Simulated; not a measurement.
# SnH6K2O6, r2SCAN: a self-consistent calculation at fixed positions

Program: an electronic-structure code (development build), plane waves with its own PAW datasets. The cell is disordered. It was generated, and needn't be a real material.

## Input

Lengths are in Å, energies in eV and positions fractional. Keys for the starting density, mixing and convergence are left out.

```yaml
crystal:
  lattice:
    - [4.222969, 0.004136, 1.205118]
    - [-0.156898, 6.997659, 0.771318]
    - [-0.583975, -0.01287, 5.912499]
  atoms:
    - { symbol: Sn, position: [0.034124, 0.712776, 0.60608] }
    - { symbol: H, position: [0.799655, 0.453406, 0.726781] }
    - { symbol: H, position: [0.327763, 0.594017, 0.83147] }
    - { symbol: H, position: [0.0265, 0.421689, 0.545549] }
    - { symbol: H, position: [0.938566, 0.00234, 0.568288] }
    - { symbol: H, position: [0.286197, 0.782083, 0.859744] }
    - { symbol: H, position: [0.975473, 0.473391, 0.252634] }
    - { symbol: K, position: [0.967821, 0.073633, 0.974542] }
    - { symbol: K, position: [0.541597, 0.251581, 0.482884] }
    - { symbol: O, position: [0.483287, 0.343096, 0.011365] }
    - { symbol: O, position: [0.973839, 0.473609, 0.973279] }
    - { symbol: O, position: [0.611188, 0.611779, 0.036973] }
    - { symbol: O, position: [0.983991, 0.689402, 0.11454] }
    - { symbol: O, position: [0.677318, 0.641211, 0.368492] }
    - { symbol: O, position: [0.286684, 0.577318, 0.280608] }
kpoints:
  mp_grid: { grid: [4, 3, 3], shift: [0.0, 0.5, 0.5] }
magnetization:
  spin_polarized: false
scf:
  occupations: { method: cold, width: 0.0269 }
  lower_state_search: "off"
hamiltonian:
  pseudopotentials: { kind: paw }
  xc: r2scan
basis:
  ecutwfc: 500
```

## Result

- Free energy: -12602.2368 eV per cell, -840.1491 eV per atom (its zero depends on the PAW datasets)
- Energy extrapolated to zero smearing: -12602.2364 eV per cell
- Valence electrons: 74
- k-points at the start of the run: 19
- Spin: not polarised

Electrons near each atom are the smooth valence density's integral over a sphere (radii in Å: Sn 1.40, H 0.66, K 1.40, O 0.95). The spheres may overlap, only waves up to 11 Å⁻¹ are summed, and the values aren't ionic charges.

| Atom | Electrons |
|---|---|
| Sn 1 | 12.06 |
| H 2 | 0.50 |
| H 3 | 0.45 |
| H 4 | 0.59 |
| H 5 | 0.62 |
| H 6 | 0.54 |
| H 7 | 0.44 |
| K 8 | 7.85 |
| K 9 | 7.87 |
| O 10 | 5.36 |
| O 11 | 5.39 |
| O 12 | 5.30 |
| O 13 | 5.39 |
| O 14 | 5.41 |
| O 15 | 5.42 |

Long-wave Fourier components of the smooth valence density, as its integral over the cell times exp(-iG·r), in electrons:

| h k l | d, Å | Re | Im |
|---|---|---|---|
| 0 1 0 | 6.999 | -22.0 | 11.4 |
| 0 0 1 | 5.811 | 5.66 | -4.21 |
| 0 1 1 | 4.732 | -0.61 | 2.69 |
| 1 0 0 | 4.321 | 9.72 | 4.15 |
| 0 1 -1 | 4.249 | -4.41 | -12.4 |
| 1 0 1 | 3.808 | 5.08 | 10.4 |
| 1 -1 0 | 3.693 | 2.88 | -14.5 |
| 1 1 0 | 3.660 | 5.29 | 14.4 |
| 0 2 0 | 3.500 | -7.08 | -17.8 |
| 1 1 1 | 3.437 | 0.68 | -9.03 |
| 1 -1 1 | 3.261 | 10.9 | 2.14 |
| 1 0 -1 | 3.204 | 2.68 | -6.30 |
| 0 2 1 | 3.154 | 6.64 | -1.46 |
| 1 -1 -1 | 2.991 | 2.86 | 11.6 |

This state isn't known to be the ground state.
